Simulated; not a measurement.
# Ni5Y, PBE: a self-consistent calculation at fixed positions

Program: an electronic-structure code (development build), plane waves with its own PAW datasets. The cell is strained, with displaced atoms. It was generated, and needn't be a real material.

## Input

Lengths are in Å, energies in eV and positions fractional. Keys for the starting density, mixing and convergence are left out.

```yaml
crystal:
  lattice:
    - [4.924175, -0.009251, -0.022014]
    - [-2.4701, 4.382601, 0.000466]
    - [-0.01797, -0.009936, 3.982101]
  atoms:
    - { symbol: Ni, position: [0.314218, 0.671152, 0.013358] }
    - { symbol: Ni, position: [0.644525, 0.380179, 0.942633] }
    - { symbol: Ni, position: [0.495176, 0.014416, 0.501797] }
    - { symbol: Ni, position: [0.497963, 0.495628, 0.496304] }
    - { symbol: Ni, position: [0.019979, 0.529038, 0.4871] }
    - { symbol: "Y", position: [0.02471, 0.974481, 0.084681] }
kpoints:
  mp_grid: { grid: [4, 4, 5], shift: [0.0, 0.0, 0.5] }
magnetization:
  spin_polarized: false
scf:
  occupations: { method: cold, width: 0.0816 }
  lower_state_search: "off"
hamiltonian:
  pseudopotentials: { kind: paw }
  xc: pbe
basis:
  ecutwfc: 420
```

## Result

- Free energy: -33048.0163 eV per cell, -5508.0027 eV per atom (its zero depends on the PAW datasets)
- Energy extrapolated to zero smearing: -33048.0139 eV per cell
- Valence electrons: 101
- k-points at the start of the run: 42
- Spin: not polarised

Electrons near each atom are the smooth valence density's integral over a sphere (radii in Å: Ni 1.38, Y 1.40). The spheres may overlap, only waves up to 11 Å⁻¹ are summed, and the values aren't ionic charges.

| Atom | Electrons |
|---|---|
| Ni 1 | 17.87 |
| Ni 2 | 17.93 |
| Ni 3 | 17.77 |
| Ni 4 | 18.01 |
| Ni 5 | 17.86 |
| Y 6 | 9.01 |

Long-wave Fourier components of the smooth valence density, as its integral over the cell times exp(-iG·r), in electrons:

| h k l | d, Å | Re | Im |
|---|---|---|---|
| 0 1 0 | 4.378 | -27.0 | 5.28 |
| 1 -1 0 | 4.299 | -19.6 | -8.64 |
| 1 0 0 | 4.285 | -24.1 | -5.82 |
| 0 0 1 | 3.982 | -10.2 | -0.88 |
| 0 1 -1 | 2.953 | -2.87 | 7.06 |
| 0 1 1 | 2.938 | 6.90 | -0.92 |
| 1 0 -1 | 2.932 | 10.3 | 5.15 |
| 1 -1 -1 | 2.929 | 3.22 | 0.74 |
| 1 -1 1 | 2.913 | 12.7 | -2.35 |
| 1 0 1 | 2.902 | -0.45 | -6.74 |
| 1 -2 0 | 2.515 | 12.5 | 9.36 |
| 1 1 0 | 2.507 | 16.7 | 4.23 |
| 2 -1 0 | 2.462 | 13.2 | 10.7 |
| 0 2 0 | 2.189 | 30.4 | -2.56 |

This state isn't known to be the ground state.
